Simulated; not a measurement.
# FeSnRu2, PBE: a self-consistent calculation at fixed positions

Program: an electronic-structure code (development build), plane waves with its own PAW datasets. The cell is strained, with displaced atoms. It was generated, and needn't be a real material.

## Input

Lengths are in Å, energies in eV and positions fractional. Keys for the starting density, mixing and convergence are left out.

```yaml
crystal:
  lattice:
    - [-0.060712, 3.057131, 3.027002]
    - [3.024105, -0.017354, 2.983644]
    - [3.047549, 3.037217, -0.040798]
  atoms:
    - { symbol: Fe, position: [0.072127, 0.95266, 0.949336] }
    - { symbol: Sn, position: [0.525363, 0.494931, 0.459712] }
    - { symbol: Ru, position: [0.259691, 0.274819, 0.272902] }
    - { symbol: Ru, position: [0.771683, 0.690961, 0.733112] }
kpoints:
  mp_grid: { grid: [5, 5, 5], shift: [0.0, 0.5, 0.5] }
magnetization:
  spin_polarized: false
scf:
  occupations: { method: fermi_dirac }
  lower_state_search: "off"
hamiltonian:
  pseudopotentials: { kind: paw }
  xc: pbe
basis:
  ecutwfc: 420
```

## Result

- Free energy: -22259.9591 eV per cell, -5564.9898 eV per atom (its zero depends on the PAW datasets)
- Energy extrapolated to zero smearing: -22259.8397 eV per cell
- Valence electrons: 62
- k-points at the start of the run: 63
- Spin: not polarised

Electrons near each atom are the smooth valence density's integral over a sphere (radii in Å: Fe 1.40, Sn 1.40, Ru 1.40). The spheres may overlap, only waves up to 11 Å⁻¹ are summed, and the values aren't ionic charges.

| Atom | Electrons |
|---|---|
| Fe 1 | 15.99 |
| Sn 2 | 12.90 |
| Ru 3 | 15.52 |
| Ru 4 | 15.43 |

Long-wave Fourier components of the smooth valence density, as the integral over the cell of the density times exp(-iG·r), in electrons:

| h k l | d, Å | Re | Im |
|---|---|---|---|
| 1 0 0 | 3.568 | 2.86 | -4.07 |
| 0 0 1 | 3.538 | 0.08 | 1.63 |
| 0 1 0 | 3.501 | -3.07 | 2.72 |
| 1 1 1 | 3.475 | 10.7 | 0.76 |
| 0 1 1 | 3.065 | -0.74 | 7.48 |
| 1 0 1 | 3.056 | 0.25 | 1.53 |
| 1 1 0 | 3.025 | 0.53 | -3.02 |
| 1 0 -1 | 2.183 | 24.9 | -9.72 |
| 1 -1 0 | 2.177 | 24.7 | -9.88 |
| 1 1 2 | 2.151 | 24.7 | 5.92 |
| 2 1 1 | 2.150 | 26.5 | -4.09 |
| 0 1 -1 | 2.149 | 27.3 | 0.16 |
| 1 2 1 | 2.124 | 23.7 | 5.82 |
| 1 -1 -1 | 1.866 | -4.74 | -4.04 |

This state isn't known to be the ground state. Spin polarisation was switched off, and a magnetic state may lie much lower.
